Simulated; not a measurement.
# Ga4Sr4Be4, a composed functional: a self-consistent calculation at fixed positions

Program: an electronic-structure code (development build), plane waves with its own PAW datasets. The cell is a known structure type with other elements put in, at an estimated volume, with no exact symmetry. It was generated, and needn't be a real material.

## Input

Lengths are in Å, energies in eV and positions fractional. Keys for the starting density, mixing and convergence are left out.

```yaml
crystal:
  lattice:
    - [3.92025989, 0.04067866, 0.08144532]
    - [-1.92490151, 3.59996782, -0.01134046]
    - [0.33394162, 0.13911267, 17.212474]
  atoms:
    - { symbol: Ga, position: [0.340917, 0.663209, 0.161464] }
    - { symbol: Ga, position: [0.680498, 0.346853, 0.662591] }
    - { symbol: Ga, position: [0.320154, 0.661502, 0.336076] }
    - { symbol: Ga, position: [0.663847, 0.339708, 0.837227] }
    - { symbol: Sr, position: [0.984914, 0.992156, 0.997316] }
    - { symbol: Sr, position: [0.007951, 0.002266, 0.500239] }
    - { symbol: Be, position: [0.338101, 0.663557, 0.615071] }
    - { symbol: Be, position: [0.672428, 0.342476, 0.115187] }
    - { symbol: Be, position: [0.338542, 0.670013, 0.882215] }
    - { symbol: Be, position: [0.665795, 0.325733, 0.381754] }
    - { symbol: Sr, position: [0.992217, 0.989346, 0.250608] }
    - { symbol: Sr, position: [0.005, 0.990758, 0.751618] }
kpoints:
  mp_grid: { grid: [5, 5, 1], shift: [0.0, 0.0, 0.0] }
magnetization:
  spin_polarized: false
scf:
  occupations: { method: fermi_dirac, width: 0.0102 }
  lower_state_search: "off"
hamiltonian:
  pseudopotentials: { kind: paw }
  xc: { exchange: { rpw86: 0.71, slater: 0.29 }, correlation: lyp }
basis:
  ecutwfc: 420
```

## Result

- Free energy: -29568.1399 eV per cell, -2464.0117 eV per atom (its zero depends on the PAW datasets)
- Energy extrapolated to zero smearing: -29568.1372 eV per cell
- Valence electrons: 100
- k-points at the start of the run: 13
- Spin: not polarised

Electrons near each atom are the smooth valence density's integral over a sphere (radii in Å: Ga 1.40, Sr 1.40, Be 1.31). The spheres may overlap, only waves up to 11 Å⁻¹ are summed, and the values aren't ionic charges.

| Atom | Electrons |
|---|---|
| Ga 1 | 12.21 |
| Ga 2 | 12.20 |
| Ga 3 | 12.23 |
| Ga 4 | 12.24 |
| Sr 5 | 8.09 |
| Sr 6 | 8.08 |
| Be 7 | 1.74 |
| Be 8 | 1.73 |
| Be 9 | 1.77 |
| Be 10 | 1.74 |
| Sr 11 | 8.36 |
| Sr 12 | 8.34 |

Long-wave Fourier components of the smooth valence density, as its integral over the cell times exp(-iG·r), in electrons:

| h k l | d, Å | Re | Im |
|---|---|---|---|
| 0 0 1 | 17.200 | 0.22 | 0.17 |
| 0 0 2 | 8.600 | -21.9 | 0.35 |
| 0 0 3 | 5.733 | -0.11 | 0.46 |
| 0 0 4 | 4.300 | -3.61 | -0.57 |
| 0 1 0 | 3.619 | -0.75 | 1.33 |
| 0 1 1 | 3.553 | 26.8 | 0.00 |
| 0 1 -1 | 3.531 | -26.4 | 0.81 |
| 1 0 0 | 3.474 | 1.35 | 0.55 |
| 0 0 5 | 3.440 | -0.50 | 0.49 |
| 1 0 1 | 3.434 | -28.1 | 1.05 |
| 1 -1 0 | 3.417 | 1.02 | -0.68 |
| 1 0 -1 | 3.377 | 25.8 | 0.46 |
| 1 -1 1 | 3.369 | 28.3 | 1.03 |
| 0 1 2 | 3.355 | 9.63 | 0.09 |

This state isn't known to be the ground state.
